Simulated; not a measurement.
# Ca3NPNd2Sn6, a composed functional: a self-consistent calculation at fixed positions

Program: an electronic-structure code (development build), plane waves with its own PAW datasets. The cell is a stack of two films. It was generated, and needn't be a real material.

## Input

Lengths are in Å, energies in eV and positions fractional. Keys for the starting density, mixing and convergence are left out.

```yaml
crystal:
  lattice:
    - [4.76269, -0.00085, -0.00291]
    - [0.00085, -4.783568, -0.011492]
    - [-0.008993, 0.035518, 14.749161]
  atoms:
    - { symbol: Ca, position: [0.563279, 0.016771, 0.244489] }
    - { symbol: Ca, position: [0.035912, 0.493069, 0.236558] }
    - { symbol: Ca, position: [0.534392, 0.509463, 0.087901] }
    - { symbol: "N", position: [0.543005, 0.488223, 0.233994] }
    - { symbol: P, position: [0.06236, 0.009744, 0.069146] }
    - { symbol: Nd, position: [0.714232, 0.354309, 0.58539] }
    - { symbol: Nd, position: [0.704964, 0.387158, 0.906815] }
    - { symbol: Sn, position: [0.264334, 0.849162, 0.581783] }
    - { symbol: Sn, position: [0.243098, 0.902966, 0.907446] }
    - { symbol: Sn, position: [0.206199, 0.354807, 0.430417] }
    - { symbol: Sn, position: [0.227851, 0.362861, 0.75674] }
    - { symbol: Sn, position: [0.681573, 0.870463, 0.44851] }
    - { symbol: Sn, position: [0.708293, 0.87583, 0.748506] }
kpoints:
  mp_grid: { grid: [4, 4, 2], shift: [0.0, 0.0, 0.5] }
magnetization:
  spin_polarized: false
scf:
  occupations: { method: gaussian, width: 0.0397 }
  lower_state_search: "off"
hamiltonian:
  pseudopotentials: { kind: paw }
  xc: { exchange: { slater: 0.8, rpw86: 0.2 }, correlation: pbesol }
basis:
  ecutwfc: 420
```

## Result

- Free energy: -56008.8196 eV per cell, -4308.3707 eV per atom (its zero depends on the PAW datasets)
- Energy extrapolated to zero smearing: -56008.7909 eV per cell
- Valence electrons: 152
- k-points at the start of the run: 16
- Spin: not polarised

Electrons near each atom are the smooth valence density's integral over a sphere (radii in Å: Ca 1.40, N 1.02, P 1.39, Nd 1.40, Sn 1.40). The spheres may overlap, only waves up to 11 Å⁻¹ are summed, and the values aren't ionic charges.

| Atom | Electrons |
|---|---|
| Ca 1 | 8.58 |
| Ca 2 | 8.59 |
| Ca 3 | 8.70 |
| N 4 | 4.72 |
| P 5 | 4.22 |
| Nd 6 | 11.57 |
| Nd 7 | 11.58 |
| Sn 8 | 12.26 |
| Sn 9 | 12.29 |
| Sn 10 | 12.19 |
| Sn 11 | 12.20 |
| Sn 12 | 12.30 |
| Sn 13 | 12.20 |

Long-wave Fourier components of the smooth valence density, as its integral over the cell times exp(-iG·r), in electrons:

| h k l | d, Å | Re | Im |
|---|---|---|---|
| 0 0 1 | 14.749 | -11.4 | 14.3 |
| 0 0 2 | 7.375 | -0.53 | 5.22 |
| 0 0 3 | 4.916 | -17.8 | 8.50 |
| 0 1 0 | 4.784 | -5.52 | -1.78 |
| 1 0 0 | 4.763 | -16.7 | -0.65 |
| 0 1 -1 | 4.557 | -2.56 | -9.98 |
| 0 1 1 | 4.544 | -6.75 | 7.82 |
| 1 0 -1 | 4.534 | -3.86 | -2.79 |
| 1 0 1 | 4.531 | 1.93 | 2.28 |
| 0 1 -2 | 4.022 | 1.71 | -1.66 |
| 0 1 2 | 4.004 | 8.43 | 8.97 |
| 1 0 -2 | 4.003 | -4.04 | -7.25 |
| 1 0 2 | 3.999 | 3.82 | 1.63 |
| 0 0 4 | 3.687 | 10.5 | 11.6 |

This state isn't known to be the ground state.
